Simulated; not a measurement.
# W2Li2F8Ni, PBE +U: a self-consistent calculation at fixed positions

Program: an electronic-structure code (development build), plane waves with its own PAW datasets. The cell is a known structure type with other elements put in, then strained and with its atoms displaced. It was generated, and needn't be a real material.

## Input

Lengths are in Å, energies in eV and positions fractional. Keys for the starting density, mixing and convergence are left out.

```yaml
crystal:
  lattice:
    - [5.055694, 0.000822, -0.005393]
    - [-2.47941, 5.187798, 0.004539]
    - [0.149827, 2.244232, 5.583387]
  atoms:
    - { symbol: W, position: [0.261071, 0.529431, 0.661526], spin: 1.0 }
    - { symbol: W, position: [0.724886, 0.46586, 0.337239], spin: -1.0 }
    - { symbol: Li, position: [0.033745, 0.076717, 0.25046] }
    - { symbol: Li, position: [0.97791, 0.922202, 0.752653] }
    - { symbol: F, position: [0.964261, 0.234262, 0.930975] }
    - { symbol: F, position: [0.024514, 0.748429, 0.07475] }
    - { symbol: F, position: [0.515464, 0.743682, 0.813033] }
    - { symbol: F, position: [0.486027, 0.252165, 0.184805] }
    - { symbol: F, position: [0.547677, 0.726754, 0.328417] }
    - { symbol: F, position: [0.455875, 0.280809, 0.669843] }
    - { symbol: F, position: [0.047197, 0.730583, 0.546888] }
    - { symbol: F, position: [0.960694, 0.268748, 0.454779] }
    - { symbol: Ni, position: [0.493963, 0.002052, 0.003711], spin: -2.0 }
kpoints:
  mp_grid: { grid: [4, 4, 3], shift: [0.0, 0.0, 0.0] }
magnetization:
  spin_polarized: true
scf:
  occupations: { method: fermi_dirac, width: 0.0683 }
hamiltonian:
  pseudopotentials: { kind: paw }
  xc: pbe
  hubbard:
    sites: [{ species: Ni, l: d, u_eff: 4.78 }]
    projectors: all-electron-ortho-atomic
basis:
  ecutwfc: 420
```

## Result

- Free energy: -33480.1237 eV per cell, -2575.3941 eV per atom (its zero depends on the PAW datasets)
- Energy extrapolated to zero smearing: -33480.0886 eV per cell
- Valence electrons: 108
- k-points at the start of the run: 26
- Spin: collinear
- Total spin moment of the cell: about -0.9 μB

Electrons near each atom are the smooth valence density's integral over a sphere (radii in Å: W 1.40, Li 1.40, F 0.96, Ni 1.38). The spheres may overlap, only waves up to 11 Å⁻¹ are summed, and the values aren't ionic charges. The spin moments are the program's own, from other spheres that don't overlap.

| Atom | Electrons | Spin moment, μB |
|---|---|---|
| W 1 | 13.27 | 1.01 |
| W 2 | 13.31 | -0.94 |
| Li 3 | 3.11 | 0.00 |
| Li 4 | 3.09 | 0.00 |
| F 5 | 6.81 | 0.06 |
| F 6 | 6.83 | -0.08 |
| F 7 | 6.81 | 0.09 |
| F 8 | 6.85 | -0.10 |
| F 9 | 6.79 | -0.01 |
| F 10 | 6.80 | 0.00 |
| F 11 | 6.81 | 0.06 |
| F 12 | 6.78 | -0.05 |
| Ni 13 | 17.43 | -0.93 |

Eigenvalues of the Hubbard occupation matrices (spin up; spin down):

- Ni 13 3d: 0.04 0.98 0.98 0.99 0.99; 0.99 0.99 0.99 0.99 0.99

Long-wave Fourier components of the smooth valence density, as its integral over the cell times exp(-iG·r), in electrons:

| h k l | d, Å | Re | Im |
|---|---|---|---|
| 0 0 1 | 5.583 | 2.81 | -0.57 |
| 0 1 0 | 4.813 | -4.12 | -0.43 |
| 0 1 1 | 4.590 | 24.8 | -0.61 |
| 1 0 0 | 4.476 | -13.8 | -0.53 |
| 1 -1 0 | 4.474 | -12.8 | -0.79 |
| 1 0 1 | 3.877 | 3.18 | 1.01 |
| 1 -1 -1 | 3.787 | 4.46 | -1.05 |
| 1 -1 1 | 3.255 | -28.3 | -0.65 |
| 1 0 -1 | 3.203 | -27.1 | -0.59 |
| 0 1 -1 | 3.115 | 27.5 | 0.34 |
| 0 1 2 | 2.937 | 17.3 | -0.56 |
| 1 1 1 | 2.828 | -25.9 | 0.22 |
| 1 -2 -1 | 2.792 | -24.3 | -0.97 |
| 0 0 2 | 2.791 | 5.84 | -1.07 |

This state isn't known to be the ground state.
